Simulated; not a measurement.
# Li2MnO2, a composed functional: a self-consistent calculation at fixed positions

Program: an electronic-structure code (development build), plane waves with its own PAW datasets. The cell is a known structure type with other elements put in, at an estimated volume. It was generated, and needn't be a real material.

## Input

Lengths are in Å, energies in eV and positions fractional. Keys for the starting density, mixing and convergence are left out.

```yaml
crystal:
  lattice:
    - [0.0, 2.84404, 0.0]
    - [3.637577, 0.0, 0.0]
    - [1.818788, 1.42202, -4.66558]
  atoms:
    - { symbol: Li, position: [0.2869, 0.7869, 0.4262], spin: 0.0 }
    - { symbol: Li, position: [0.7131, 0.2131, 0.5738], spin: 0.0 }
    - { symbol: Mn, position: [0.0, 0.5, 0.0], spin: 4.5 }
    - { symbol: O, position: [0.3578, 0.3578, 0.2844], spin: 0.0 }
    - { symbol: O, position: [0.6422, 0.6422, 0.7156], spin: 0.0 }
kpoints:
  mp_grid: { grid: [4, 3, 2], shift: [0, 0, 0] }
magnetization:
  spin_polarized: true
scf:
  occupations: { method: methfessel_paxton, width: 0.0136 }
hamiltonian:
  pseudopotentials: { kind: paw }
  xc:
    exchange: pbe
    correlation: pbe
    exx: { coeff: 0.23, omega: 0.244 }
basis:
  ecutwfc: 420
```

## Result

The hybrid ran on the mesh above. Its free energy and density were then corrected to a 7×5×4 mesh, by adding the change that a PBE run showed between the two meshes.

- Free energy: -5445.9464 eV per cell, -1089.1893 eV per atom (its zero depends on the PAW datasets)
- Valence electrons: 33
- k-points at the start of the run: 14
- Spin: collinear
- Total spin moment of the cell: about 3.0 μB

Electrons near each atom are the smooth valence density's integral over a sphere (radii in Å: Li 1.40, Mn 1.40, O 0.95). The spheres may overlap, only waves up to 11 Å⁻¹ are summed, and the values aren't ionic charges. The spin moments are the program's own, from other spheres that don't overlap.

| Atom | Electrons | Spin moment, μB |
|---|---|---|
| Li 1 | 3.93 | 0.00 |
| Li 2 | 3.93 | 0.00 |
| Mn 3 | 15.03 | 2.64 |
| O 4 | 5.80 | 0.03 |
| O 5 | 5.80 | 0.03 |

Long-wave Fourier components of the smooth valence density, as its integral over the cell times exp(-iG·r), in electrons:

| h k l | d, Å | Re | Im |
|---|---|---|---|
| 0 0 1 | 4.666 | 6.08 | 0.00 |
| 0 1 0 | 3.389 | -16.1 | 0.00 |
| 0 1 1 | 3.389 | -16.1 | 0.00 |
| 1 0 0 | 2.720 | 3.65 | 0.00 |
| 1 0 1 | 2.720 | 3.65 | 0.00 |
| 0 1 -1 | 2.364 | -4.08 | 0.00 |
| 0 1 2 | 2.364 | -4.08 | 0.00 |
| 0 0 2 | 2.333 | 4.13 | 0.00 |
| 1 1 1 | 2.240 | -4.52 | 0.00 |
| 1 -1 0 | 2.240 | -4.52 | 0.00 |
| 1 0 2 | 2.099 | 15.9 | 0.00 |
| 1 0 -1 | 2.099 | 15.9 | 0.00 |
| 1 1 0 | 2.020 | -6.21 | 0.00 |
| 1 1 2 | 2.020 | -6.21 | 0.00 |

This state isn't known to be the ground state.
